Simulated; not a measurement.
# CuO2Ca2Cl2, r2SCAN: a self-consistent calculation at fixed positions

Program: an electronic-structure code (development build), plane waves with its own PAW datasets. The cell matches entry 2002174 of the Crystallography Open Database, at 1.021 times its volume per atom.

## Input

Lengths are in Å, energies in eV and positions fractional. Keys for the starting density, mixing and convergence are left out.

```yaml
crystal:
  lattice:
    - [0.0, 3.892453, 0.0]
    - [3.892453, 0.0, 0.0]
    - [1.946227, 1.946227, -7.538734]
  atoms:
    - { symbol: Cu, position: [0.0, 0.0, 0.0] }
    - { symbol: O, position: [0.5, 0.0, 0.0] }
    - { symbol: O, position: [0.0, 0.5, 0.0] }
    - { symbol: Ca, position: [0.3957, 0.3957, 0.2086] }
    - { symbol: Ca, position: [0.6043, 0.6043, 0.7914] }
    - { symbol: Cl, position: [0.1826, 0.1826, 0.6348] }
    - { symbol: Cl, position: [0.8174, 0.8174, 0.3652] }
kpoints:
  mp_grid: { grid: [5, 5, 3], shift: [0.5, 0.5, 0.5] }
magnetization:
  spin_polarized: false
scf:
  occupations: { method: fermi_dirac, width: 0.0707 }
  lower_state_search: "off"
hamiltonian:
  pseudopotentials: { kind: paw }
  xc: r2scan
basis:
  ecutwfc: 500
```

## Result

- Free energy: -13589.8363 eV per cell, -1941.4052 eV per atom (its zero depends on the PAW datasets)
- Energy extrapolated to zero smearing: -13589.8240 eV per cell
- Valence electrons: 65
- k-points at the start of the run: 24
- Spin: not polarised

Electrons near each atom are the smooth valence density's integral over a sphere (radii in Å: Cu 1.40, O 0.95, Ca 1.40, Cl 1.28). The spheres may overlap, only waves up to 11 Å⁻¹ are summed, and the values aren't ionic charges.

| Atom | Electrons |
|---|---|
| Cu 1 | 19.16 |
| O 2 | 5.72 |
| O 3 | 5.72 |
| Ca 4 | 8.40 |
| Ca 5 | 8.40 |
| Cl 6 | 6.27 |
| Cl 7 | 6.27 |

Long-wave Fourier components of the smooth valence density, as its integral over the cell times exp(-iG·r), in electrons:

| h k l | d, Å | Re | Im |
|---|---|---|---|
| 0 0 1 | 7.539 | 25.8 | 0.00 |
| 0 0 2 | 3.769 | 13.5 | 0.00 |
| 0 1 0 | 3.769 | 9.08 | 0.00 |
| 0 1 1 | 3.769 | 9.08 | 0.00 |
| 1 0 0 | 3.769 | 9.08 | 0.00 |
| 1 0 1 | 3.769 | 9.08 | 0.00 |
| 0 1 2 | 3.077 | 11.9 | 0.00 |
| 0 1 -1 | 3.077 | 11.9 | 0.00 |
| 1 0 2 | 3.077 | 11.9 | 0.00 |
| 1 0 -1 | 3.077 | 11.9 | 0.00 |
| 1 1 1 | 2.752 | 21.9 | 0.00 |
| 1 -1 0 | 2.752 | 21.9 | 0.00 |
| 1 1 0 | 2.586 | 4.25 | 0.00 |
| 1 1 2 | 2.586 | 4.25 | 0.00 |

This state isn't known to be the ground state.
